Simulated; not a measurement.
# As3TiTb, PBE: a self-consistent calculation at fixed positions

Program: an electronic-structure code (development build), plane waves with its own PAW datasets. The cell is a known structure type with other elements put in, at an estimated volume. It was generated, and needn't be a real material.

## Input

Lengths are in Å, energies in eV and positions fractional. Keys for the starting density, mixing and convergence are left out.

```yaml
crystal:
  lattice:
    - [4.470086, 0.0, 0.0]
    - [0.0, 4.470086, 0.0]
    - [0.0, 0.0, 4.470086]
  atoms:
    - { symbol: As, position: [0.5, 0.5, 0.0] }
    - { symbol: As, position: [0.0, 0.5, 0.5] }
    - { symbol: As, position: [0.5, 0.0, 0.5] }
    - { symbol: Ti, position: [0.5, 0.5, 0.5] }
    - { symbol: Tb, position: [0.0, 0.0, 0.0] }
kpoints:
  mp_grid: { grid: [4, 4, 4], shift: [0.0, 0.0, 0.0] }
magnetization:
  spin_polarized: false
scf:
  occupations: { method: fermi_dirac, width: 0.0987 }
  lower_state_search: "off"
hamiltonian:
  pseudopotentials: { kind: paw }
  xc: pbe
basis:
  ecutwfc: 420
```

## Result

- Free energy: -27007.4704 eV per cell, -5401.4941 eV per atom (its zero depends on the PAW datasets)
- Energy extrapolated to zero smearing: -27007.0863 eV per cell
- Valence electrons: 76
- k-points at the start of the run: 10
- Spin: not polarised

Electrons near each atom are the smooth valence density's integral over a sphere (radii in Å: As 1.40, Ti 1.40, Tb 1.40). The spheres may overlap, only waves up to 11 Å⁻¹ are summed, and the values aren't ionic charges.

| Atom | Electrons |
|---|---|
| As 1 | 14.47 |
| As 2 | 14.47 |
| As 3 | 14.47 |
| Ti 4 | 12.44 |
| Tb 5 | 16.92 |

Long-wave Fourier components of the smooth valence density, as its integral over the cell times exp(-iG·r), in electrons:

| h k l | d, Å | Re | Im |
|---|---|---|---|
| 0 0 1 | 4.470 | -7.07 | 0.00 |
| 0 1 0 | 4.470 | -7.07 | 0.00 |
| 1 0 0 | 4.470 | -7.07 | 0.00 |
| 0 1 1 | 3.161 | 9.45 | 0.00 |
| 0 1 -1 | 3.161 | 9.45 | 0.00 |
| 1 0 1 | 3.161 | 9.45 | 0.00 |
| 1 0 -1 | 3.161 | 9.45 | 0.00 |
| 1 1 0 | 3.161 | 9.45 | 0.00 |
| 1 -1 0 | 3.161 | 9.45 | 0.00 |
| 1 1 1 | 2.581 | 30.9 | 0.00 |
| 1 1 -1 | 2.581 | 30.9 | 0.00 |
| 1 -1 1 | 2.581 | 30.9 | 0.00 |
| 1 -1 -1 | 2.581 | 30.9 | 0.00 |
| 0 0 2 | 2.235 | 38.3 | 0.00 |

This state isn't known to be the ground state.
